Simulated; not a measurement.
# Se8Tb3Rb4, PBE +U: a self-consistent calculation at fixed positions

Program: an electronic-structure code (development build), plane waves with its own PAW datasets. The cell is a crystal's, with a point defect. It was generated, and needn't be a real material.

## Input

Lengths are in Å, energies in eV and positions fractional. Keys for the starting density, mixing and convergence are left out.

```yaml
crystal:
  lattice:
    - [6.45851, 3.738209, 0.029539]
    - [-4.226538, 7.33935, 0.002169]
    - [0.006775, -2.440201, 7.926271]
  atoms:
    - { symbol: Se, position: [0.130738, 0.207583, 0.716469] }
    - { symbol: Se, position: [0.069386, 0.680528, 0.681912] }
    - { symbol: Se, position: [0.602502, 0.897278, 0.69534] }
    - { symbol: Se, position: [0.642626, 0.434117, 0.695973] }
    - { symbol: Se, position: [0.376283, 0.562692, 0.270868] }
    - { symbol: Se, position: [0.366793, 0.074497, 0.290828] }
    - { symbol: Se, position: [0.890155, 0.346189, 0.32597] }
    - { symbol: Se, position: [0.909596, 0.857268, 0.30957] }
    - { symbol: Tb, position: [0.23237, 0.357931, 0.468478], spin: 6.0 }
    - { symbol: Tb, position: [0.20727, 0.865754, 0.494924], spin: 6.0 }
    - { symbol: Tb, position: [0.756945, 0.636222, 0.473872], spin: 6.0 }
    - { symbol: Rb, position: [0.992094, 0.001978, 0.96217] }
    - { symbol: Rb, position: [0.972506, 0.465122, 0.992719] }
    - { symbol: Rb, position: [0.516573, 0.758574, 0.04146] }
    - { symbol: Rb, position: [0.529571, 0.223569, 0.98868] }
kpoints:
  mp_grid: { grid: [3, 3, 3], shift: [0.0, 0.0, 0.5] }
magnetization:
  spin_polarized: true
scf:
  occupations: { method: fermi_dirac }
hamiltonian:
  pseudopotentials: { kind: paw }
  xc: pbe
  hubbard:
    sites: [{ species: Tb, l: f, u_eff: 4.98 }]
    projectors: all-electron-ortho-atomic
basis:
  ecutwfc: 420
```

## Result

- Free energy: -86669.8891 eV per cell, -5777.9926 eV per atom (its zero depends on the PAW datasets)
- Energy extrapolated to zero smearing: -86669.7132 eV per cell
- Valence electrons: 221
- k-points at the start of the run: 14
- Spin: collinear

Electrons near each atom are the smooth valence density's integral over a sphere (radii in Å: Se 1.40, Tb 1.40, Rb 1.40). The spheres may overlap, only waves up to 11 Å⁻¹ are summed, and the values aren't ionic charges. The spin moments are the program's own, from other spheres that don't overlap.

| Atom | Electrons | Spin moment, μB |
|---|---|---|
| Se 1 | 14.96 | -0.24 |
| Se 2 | 15.13 | -0.08 |
| Se 3 | 14.91 | -0.29 |
| Se 4 | 14.81 | -0.50 |
| Se 5 | 15.02 | -0.09 |
| Se 6 | 14.98 | -0.19 |
| Se 7 | 15.09 | -0.17 |
| Se 8 | 15.11 | -0.10 |
| Tb 9 | 16.66 | 5.97 |
| Tb 10 | 16.71 | 5.95 |
| Tb 11 | 16.71 | 5.97 |
| Rb 12 | 7.49 | -0.01 |
| Rb 13 | 7.51 | -0.01 |
| Rb 14 | 7.49 | -0.01 |
| Rb 15 | 7.47 | -0.01 |

Long-wave Fourier components of the smooth valence density, as its integral over the cell times exp(-iG·r), in electrons:

| h k l | d, Å | Re | Im |
|---|---|---|---|
| 0 1 0 | 8.184 | -12.6 | 11.3 |
| 0 0 1 | 7.931 | -58.5 | -6.15 |
| 1 0 0 | 7.381 | 13.1 | -13.1 |
| 0 1 -1 | 6.609 | 12.1 | -16.2 |
| 1 0 -1 | 5.850 | -3.98 | 10.6 |
| 1 -1 0 | 5.581 | 15.0 | -15.7 |
| 1 1 0 | 5.386 | -18.3 | -14.7 |
| 1 1 -1 | 5.170 | 9.18 | 12.7 |
| 0 1 1 | 5.079 | 11.9 | -13.1 |
| 1 0 1 | 5.046 | -21.1 | 15.9 |
| 1 -1 1 | 4.709 | -8.69 | 14.3 |
| 1 -1 -1 | 4.432 | -13.6 | 19.1 |
| 0 2 0 | 4.092 | -4.56 | 25.2 |
| 0 2 -1 | 4.091 | 8.81 | -7.59 |

This state isn't known to be the ground state. An open f shell has many self-consistent states, and a run often ends in a higher one.
